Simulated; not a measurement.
# RuMn3N, a composed functional: a self-consistent calculation at fixed positions

Program: an electronic-structure code (development build), plane waves with its own PAW datasets. The cell is a known structure type with other elements put in, at an estimated volume. It was generated, and needn't be a real material.

## Input

Lengths are in Å, energies in eV and positions fractional. Keys for the starting density, mixing and convergence are left out.

```yaml
crystal:
  lattice:
    - [3.8571, 0.0, 0.0]
    - [0.0, 3.8571, 0.0]
    - [0.0, 0.0, 3.8571]
  atoms:
    - { symbol: Ru, position: [0.0, 0.0, 0.0] }
    - { symbol: Mn, position: [0.0, 0.5, 0.5] }
    - { symbol: Mn, position: [0.5, 0.0, 0.5] }
    - { symbol: Mn, position: [0.5, 0.5, 0.0] }
    - { symbol: "N", position: [0.5, 0.5, 0.5] }
kpoints:
  mp_grid: { grid: [3, 3, 3], shift: [0, 0, 0] }
magnetization:
  spin_polarized: false
scf:
  occupations: { method: fermi_dirac, width: 0.0135 }
hamiltonian:
  pseudopotentials: { kind: paw }
  xc:
    exchange: pbe
    correlation: pbe
    exx: [{ coeff: 0.385, omega: 1.197 }, { coeff: 0.115 }]
basis:
  ecutwfc: 420
```

## Result

The hybrid ran on the mesh above. Its free energy and density were then corrected to a 5×5×5 mesh, by adding the change that a PBE run showed between the two meshes.

- Free energy: -17952.4391 eV per cell, -3590.4878 eV per atom (its zero depends on the PAW datasets)
- Valence electrons: 66
- k-points at the start of the run: 4
- Spin: not polarised

Electrons near each atom are the smooth valence density's integral over a sphere (radii in Å: Ru 1.40, Mn 1.40, N 1.02). The spheres may overlap, only waves up to 11 Å⁻¹ are summed, and the values aren't ionic charges.

| Atom | Electrons |
|---|---|
| Ru 1 | 15.06 |
| Mn 2 | 15.15 |
| Mn 3 | 15.15 |
| Mn 4 | 15.15 |
| N 5 | 5.22 |

Long-wave Fourier components of the smooth valence density, as its integral over the cell times exp(-iG·r), in electrons:

| h k l | d, Å | Re | Im |
|---|---|---|---|
| 0 0 1 | 3.857 | -4.04 | 0.00 |
| 0 1 0 | 3.857 | -4.04 | 0.00 |
| 1 0 0 | 3.857 | -4.04 | 0.00 |
| 0 1 1 | 2.727 | 2.01 | 0.00 |
| 0 1 -1 | 2.727 | 2.01 | 0.00 |
| 1 0 1 | 2.727 | 2.01 | 0.00 |
| 1 0 -1 | 2.727 | 2.01 | 0.00 |
| 1 1 0 | 2.727 | 2.01 | 0.00 |
| 1 -1 0 | 2.727 | 2.01 | 0.00 |
| 1 1 1 | 2.227 | 29.1 | 0.00 |
| 1 1 -1 | 2.227 | 29.1 | 0.00 |
| 1 -1 1 | 2.227 | 29.1 | 0.00 |
| 1 -1 -1 | 2.227 | 29.1 | 0.00 |
| 0 0 2 | 1.929 | 28.7 | 0.00 |

This state isn't known to be the ground state.
